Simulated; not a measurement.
# Sr2Cl2P2F8, a composed functional: a self-consistent calculation at fixed positions

Program: an electronic-structure code (development build), plane waves with its own PAW datasets. The cell is a known structure type with other elements put in, at an estimated volume. It was generated, and needn't be a real material.

## Input

Lengths are in Å, energies in eV and positions fractional. Keys for the starting density, mixing and convergence are left out.

```yaml
crystal:
  lattice:
    - [5.36817, 0.0, 0.0]
    - [0.0, 9.601713, 0.0]
    - [0.0, 0.0, 4.860925]
  atoms:
    - { symbol: Sr, position: [0.0, 0.70204, 0.9777] }
    - { symbol: Sr, position: [0.5, 0.29796, 0.4777] }
    - { symbol: Cl, position: [0.5, 0.51853, 0.9849] }
    - { symbol: Cl, position: [0.0, 0.48147, 0.4849] }
    - { symbol: P, position: [0.5, 0.8673, 0.403] }
    - { symbol: P, position: [0.0, 0.1327, 0.903] }
    - { symbol: F, position: [0.5, 0.8561, 0.1041] }
    - { symbol: F, position: [0.0, 0.1439, 0.6041] }
    - { symbol: F, position: [0.2811, 0.7988, 0.468] }
    - { symbol: F, position: [0.2189, 0.2012, 0.968] }
    - { symbol: F, position: [0.7189, 0.7988, 0.468] }
    - { symbol: F, position: [0.7811, 0.2012, 0.968] }
    - { symbol: F, position: [0.5, 0.0085, 0.477] }
    - { symbol: F, position: [0.0, 0.9915, 0.977] }
kpoints:
  mp_grid: { grid: [4, 2, 4], shift: [0.5, 0.0, 0.5] }
magnetization:
  spin_polarized: false
scf:
  occupations: { method: fermi_dirac }
  lower_state_search: "off"
hamiltonian:
  pseudopotentials: { kind: paw }
  xc: { exchange: r2scan, correlation: pbesol }
basis:
  ecutwfc: 500
```

## Result

- Free energy: -17306.3235 eV per cell, -1236.1660 eV per atom (its zero depends on the PAW datasets)
- Energy extrapolated to zero smearing: -17306.3127 eV per cell
- Valence electrons: 100
- k-points at the start of the run: 8
- Spin: not polarised

Electrons near each atom are the smooth valence density's integral over a sphere (radii in Å: Sr 1.40, Cl 1.28, P 1.39, F 0.96). The spheres may overlap, only waves up to 11 Å⁻¹ are summed, and the values aren't ionic charges.

| Atom | Electrons |
|---|---|
| Sr 1 | 7.96 |
| Sr 2 | 7.96 |
| Cl 3 | 6.24 |
| Cl 4 | 6.24 |
| P 5 | 14.24 |
| P 6 | 14.24 |
| F 7 | 6.97 |
| F 8 | 6.97 |
| F 9 | 7.04 |
| F 10 | 7.04 |
| F 11 | 7.04 |
| F 12 | 7.04 |
| F 13 | 7.01 |
| F 14 | 7.01 |

Long-wave Fourier components of the smooth valence density, as its integral over the cell times exp(-iG·r), in electrons:

| h k l | d, Å | Re | Im |
|---|---|---|---|
| 0 1 0 | 9.602 | 17.6 | 0.00 |
| 0 2 0 | 4.801 | -12.1 | 0.00 |
| 1 1 0 | 4.686 | 0.00 | -6.68 |
| 1 -1 0 | 4.686 | 0.00 | 6.68 |
| 0 1 1 | 4.337 | 10.6 | -4.59 |
| 0 1 -1 | 4.337 | -10.6 | -4.59 |
| 1 0 1 | 3.603 | 12.3 | 12.4 |
| 1 0 -1 | 3.603 | 12.3 | -12.4 |
| 1 2 0 | 3.579 | 0.00 | -21.2 |
| 1 -2 0 | 3.579 | 0.00 | 21.2 |
| 0 2 1 | 3.416 | 12.1 | -13.9 |
| 0 2 -1 | 3.416 | -12.1 | -13.9 |
| 1 1 1 | 3.373 | 14.1 | 7.77 |
| 1 1 -1 | 3.373 | 14.1 | -7.77 |

This state isn't known to be the ground state.
